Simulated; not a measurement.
# Cd2Cu2F8, LDA: a self-consistent calculation at fixed positions

Program: an electronic-structure code (development build), plane waves with its own PAW datasets. The cell is a slab in vacuum. It was generated, and needn't be a real material.

## Input

Lengths are in Å, energies in eV and positions fractional. Keys for the starting density, mixing and convergence are left out.

```yaml
crystal:
  lattice:
    - [5.386523, 0.0, 0.0]
    - [2.808961, 5.661255, 0.0]
    - [0.0, 0.0, 21.4071466]
  atoms:
    - { symbol: Cd, position: [0.209766, 0.540132, 0.41732157] }
    - { symbol: Cd, position: [0.646329, 0.73965, 0.52970267] }
    - { symbol: Cu, position: [0.948103, 0.15628, 0.47247808] }
    - { symbol: Cu, position: [0.322815, 0.367072, 0.58980528] }
    - { symbol: F, position: [0.159569, 0.042078, 0.54369592] }
    - { symbol: F, position: [0.390854, 0.843306, 0.43148382] }
    - { symbol: F, position: [0.900517, 0.873299, 0.4618519] }
    - { symbol: F, position: [0.656435, 0.093524, 0.56825083] }
    - { symbol: F, position: [0.426537, 0.489032, 0.51602214] }
    - { symbol: F, position: [0.674761, 0.284712, 0.39706366] }
    - { symbol: F, position: [0.002092, 0.649674, 0.60293634] }
    - { symbol: F, position: [0.013861, 0.39686, 0.48760456] }
kpoints:
  mp_grid: { grid: [4, 3, 1], shift: [0.5, 0.0, 0.0] }
magnetization:
  spin_polarized: false
scf:
  occupations: { method: fermi_dirac, width: 0.0519 }
  lower_state_search: "off"
hamiltonian:
  pseudopotentials: { kind: paw }
  xc: lda
efield:
  axis: 3
  dipole_correction: true
  amplitude: -0.263
basis:
  ecutwfc: 420
```

## Result

- Free energy: -35690.7744 eV per cell, -2974.2312 eV per atom (its zero depends on the PAW datasets)
- Energy extrapolated to zero smearing: -35690.7145 eV per cell
- Valence electrons: 134
- k-points at the start of the run: 6
- Spin: not polarised

Electrons near each atom are the smooth valence density's integral over a sphere (radii in Å: Cd 1.40, Cu 1.40, F 0.96). The spheres may overlap, only waves up to 11 Å⁻¹ are summed, and the values aren't ionic charges.

| Atom | Electrons |
|---|---|
| Cd 1 | 18.40 |
| Cd 2 | 18.40 |
| Cu 3 | 19.22 |
| Cu 4 | 18.64 |
| F 5 | 6.62 |
| F 6 | 6.58 |
| F 7 | 6.64 |
| F 8 | 6.62 |
| F 9 | 6.64 |
| F 10 | 6.58 |
| F 11 | 6.63 |
| F 12 | 6.73 |

Long-wave Fourier components of the smooth valence density, as its integral over the cell times exp(-iG·r), in electrons:

| h k l | d, Å | Re | Im |
|---|---|---|---|
| 0 0 1 | 21.407 | -122 | 1.15 |
| 0 0 2 | 10.704 | 91.2 | -1.69 |
| 0 0 3 | 7.136 | -50.6 | 1.28 |
| 0 1 0 | 5.661 | -16.7 | -6.01 |
| 0 1 1 | 5.473 | 14.1 | 4.60 |
| 0 1 -1 | 5.473 | 11.5 | 4.86 |
| 0 0 4 | 5.352 | 12.5 | 0.00 |
| 0 1 2 | 5.004 | -5.15 | -1.33 |
| 0 1 -2 | 5.004 | -0.71 | -1.57 |
| 1 1 0 | 4.902 | 0.79 | 18.0 |
| 1 0 0 | 4.825 | 6.61 | -10.5 |
| 1 1 1 | 4.779 | -5.98 | -25.2 |
| 1 1 -1 | 4.779 | 3.83 | 0.53 |
| 1 0 1 | 4.707 | -6.17 | 2.12 |

This state isn't known to be the ground state.
